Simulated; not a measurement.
# Zr4Cu2, a composed functional: a self-consistent calculation at fixed positions

Program: an electronic-structure code (development build), plane waves with its own PAW datasets. The cell is strained, with displaced atoms. It was generated, and needn't be a real material.

## Input

Lengths are in Å, energies in eV and positions fractional. Keys for the starting density, mixing and convergence are left out.

```yaml
crystal:
  lattice:
    - [0.045105, -0.089553, 3.464896]
    - [5.567877, -3.957345, 1.905805]
    - [3.54878, 4.003381, -1.787932]
  atoms:
    - { symbol: Zr, position: [0.242634, 0.828021, 0.335924] }
    - { symbol: Zr, position: [0.747124, 0.160829, 0.693424] }
    - { symbol: Zr, position: [0.120837, 0.578028, 0.762158] }
    - { symbol: Zr, position: [0.921369, 0.419988, 0.229392] }
    - { symbol: Cu, position: [0.547232, 0.828064, 0.898162], spin: 1.0 }
    - { symbol: Cu, position: [0.484876, 0.144771, 0.084376], spin: 1.0 }
kpoints:
  mp_grid: { grid: [4, 2, 2], shift: [0, 0, 0] }
magnetization:
  spin_polarized: true
scf:
  occupations: { method: cold, width: 0.0102 }
hamiltonian:
  pseudopotentials: { kind: paw }
  xc: { exchange: pbesol, correlation: pbesol, exx: { coeff: 0.09 } }
basis:
  ecutwfc: 420
```

## Result

The hybrid ran on the mesh above. Its free energy and density were then corrected to a 6×3×4 mesh, by adding the change that a PBEsol run showed between the two meshes.

- Free energy: -29723.7934 eV per cell, -4953.9656 eV per atom (its zero depends on the PAW datasets)
- Valence electrons: 86
- k-points at the start of the run: 12
- Spin: collinear
- Total spin moment of the cell: about -0.3 μB

Electrons near each atom are the smooth valence density's integral over a sphere (radii in Å: Zr 1.40, Cu 1.40). The spheres may overlap, only waves up to 11 Å⁻¹ are summed, and the values aren't ionic charges. The spin moments are the program's own, from other spheres that don't overlap.

| Atom | Electrons | Spin moment, μB |
|---|---|---|
| Zr 1 | 9.83 | -0.04 |
| Zr 2 | 9.86 | -0.03 |
| Zr 3 | 10.06 | -0.05 |
| Zr 4 | 9.98 | -0.05 |
| Cu 5 | 18.77 | -0.01 |
| Cu 6 | 18.74 | -0.01 |

Long-wave Fourier components of the smooth valence density, as its integral over the cell times exp(-iG·r), in electrons:

| h k l | d, Å | Re | Im |
|---|---|---|---|
| 0 1 0 | 6.731 | 11.7 | 1.92 |
| 0 0 1 | 5.292 | 22.7 | 2.40 |
| 0 1 1 | 4.427 | -0.37 | -0.91 |
| 0 1 -1 | 3.937 | 20.3 | -1.17 |
| 0 2 0 | 3.365 | -11.6 | -2.52 |
| 1 1 0 | 3.237 | -15.4 | 1.78 |
| 1 1 -1 | 3.230 | -17.8 | 0.55 |
| 1 0 -1 | 3.209 | -16.2 | 5.74 |
| 1 0 0 | 3.109 | -18.9 | 1.64 |
| 0 2 1 | 3.008 | -1.88 | -5.40 |
| 1 2 0 | 2.757 | 14.6 | 1.42 |
| 0 2 -1 | 2.697 | -9.08 | -0.29 |
| 1 2 -1 | 2.685 | -28.0 | -0.30 |
| 1 -1 -1 | 2.649 | 13.9 | -0.66 |

This state isn't known to be the ground state.
